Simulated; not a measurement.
# Y3Ag3Mg3, r2SCAN: a self-consistent calculation at fixed positions

Program: an electronic-structure code (development build), plane waves with its own PAW datasets. The cell is a known structure type with other elements put in, at an estimated volume, with no exact symmetry. It was generated, and needn't be a real material.

## Input

Lengths are in Å, energies in eV and positions fractional. Keys for the starting density, mixing and convergence are left out.

```yaml
crystal:
  lattice:
    - [3.86434044, 6.57022244, 0.01583733]
    - [-3.59873498, 6.41687451, -0.04441747]
    - [0.03254618, -0.00891291, 4.27774276]
  atoms:
    - { symbol: "Y", position: [0.56053, 0.44889, 0.510928] }
    - { symbol: "Y", position: [0.367534, 0.030568, 0.492544] }
    - { symbol: "Y", position: [0.017467, 0.552033, 0.4806] }
    - { symbol: Ag, position: [0.32906, 0.312326, 0.986615] }
    - { symbol: Ag, position: [0.654891, 0.700961, 0.008836] }
    - { symbol: Ag, position: [0.020133, 0.988809, 0.551057] }
    - { symbol: Mg, position: [0.247328, 0.697518, 0.013288] }
    - { symbol: Mg, position: [0.726299, 0.011141, 0.972555] }
    - { symbol: Mg, position: [0.974592, 0.252068, 0.037367] }
kpoints:
  mp_grid: { grid: [3, 3, 4], shift: [0.0, 0.0, 0.5] }
magnetization:
  spin_polarized: false
scf:
  occupations: { method: fermi_dirac }
  lower_state_search: "off"
hamiltonian:
  pseudopotentials: { kind: paw }
  xc: r2scan
basis:
  ecutwfc: 500
```

## Result

- Free energy: -40171.7424 eV per cell, -4463.5269 eV per atom (its zero depends on the PAW datasets)
- Energy extrapolated to zero smearing: -40171.6142 eV per cell
- Valence electrons: 120
- k-points at the start of the run: 18
- Spin: not polarised

Electrons near each atom are the smooth valence density's integral over a sphere (radii in Å: Y 1.40, Ag 1.40, Mg 1.40). The spheres may overlap, only waves up to 11 Å⁻¹ are summed, and the values aren't ionic charges.

| Atom | Electrons |
|---|---|
| Y 1 | 8.76 |
| Y 2 | 8.84 |
| Y 3 | 8.80 |
| Ag 4 | 18.34 |
| Ag 5 | 18.18 |
| Ag 6 | 18.17 |
| Mg 7 | 9.07 |
| Mg 8 | 8.98 |
| Mg 9 | 9.02 |

Long-wave Fourier components of the smooth valence density, as its integral over the cell times exp(-iG·r), in electrons:

| h k l | d, Å | Re | Im |
|---|---|---|---|
| 1 0 0 | 6.584 | 1.43 | -6.14 |
| 1 1 0 | 6.489 | -1.61 | -0.13 |
| 0 1 0 | 6.355 | 3.11 | -1.09 |
| 0 0 1 | 4.277 | 18.6 | 3.40 |
| 2 1 0 | 3.811 | 29.9 | -4.81 |
| 1 -1 0 | 3.729 | 27.3 | 6.40 |
| 1 2 0 | 3.677 | 21.6 | 3.19 |
| 1 0 1 | 3.606 | -17.8 | 6.43 |
| 1 1 -1 | 3.579 | -15.0 | 0.18 |
| 0 1 -1 | 3.575 | -13.3 | -5.93 |
| 1 0 -1 | 3.568 | -18.0 | 3.60 |
| 1 1 1 | 3.563 | -22.9 | 9.34 |
| 0 1 1 | 3.523 | -11.7 | 5.69 |
| 2 0 0 | 3.292 | 2.49 | -4.20 |

This state isn't known to be the ground state.
